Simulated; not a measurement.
# BSn, PBE0: a self-consistent calculation at fixed positions

Program: an electronic-structure code (development build), plane waves with its own PAW datasets. The system is an isolated atom, molecule or cluster in a periodic box.

## Input

Lengths are in Å, energies in eV and positions fractional. Keys for the starting density, mixing and convergence are left out.

```yaml
crystal:
  lattice:
    - [13.014733, 0.0, 0.0]
    - [0.0, 13.014733, 0.0]
    - [0.0, 0.0, 13.014733]
  atoms:
    - { symbol: B, position: [0.5, 0.5, 0.400717778], spin: 0.5 }
    - { symbol: Sn, position: [0.5, 0.5, 0.599282222], spin: 0.5 }
kpoints:
  mp_grid: { grid: [1, 1, 1], shift: [0, 0, 0] }
magnetization:
  spin_polarized: true
scf:
  occupations: { method: fermi_dirac, width: 0.0386 }
hamiltonian:
  pseudopotentials: { kind: paw }
  xc: pbe0
basis:
  ecutwfc: 420
```

## Result

- Free energy: -6176.5449 eV per cell, -3088.2725 eV per atom (its zero depends on the PAW datasets)
- Energy extrapolated to zero smearing: -6176.5449 eV per cell
- Valence electrons: 17
- k-points at the start of the run: 1
- Spin: collinear
- Total spin moment of the cell: about 3.0 μB

Electrons near each atom are the smooth valence density's integral over a sphere (radii in Å: B 1.15, Sn 1.40). The spheres may overlap, only waves up to 11 Å⁻¹ are summed, and the values aren't ionic charges. The spin moments are the program's own, from other spheres that don't overlap.

| Atom | Electrons | Spin moment, μB |
|---|---|---|
| B 1 | 1.96 | 0.72 |
| Sn 2 | 11.99 | 0.36 |

Long-wave Fourier components of the smooth valence density, as its integral over the cell times exp(-iG·r), in electrons:

| h k l | d, Å | Re | Im |
|---|---|---|---|
| 0 0 1 | 13.015 | -13.3 | 6.11 |
| 0 1 0 | 13.015 | -16.3 | 0.00 |
| 1 0 0 | 13.015 | -16.3 | 0.00 |
| 0 1 1 | 9.203 | 12.8 | -5.93 |
| 0 1 -1 | 9.203 | 12.8 | 5.93 |
| 1 0 1 | 9.203 | 12.8 | -5.93 |
| 1 0 -1 | 9.203 | 12.8 | 5.93 |
| 1 1 0 | 9.203 | 15.7 | 0.00 |
| 1 -1 0 | 9.203 | 15.7 | 0.00 |
| 1 1 1 | 7.514 | -12.3 | 5.76 |
| 1 1 -1 | 7.514 | -12.3 | -5.76 |
| 1 -1 1 | 7.514 | -12.3 | 5.76 |
| 1 -1 -1 | 7.514 | -12.3 | -5.76 |
| 0 0 2 | 6.507 | 4.70 | -9.11 |

This state isn't known to be the ground state.
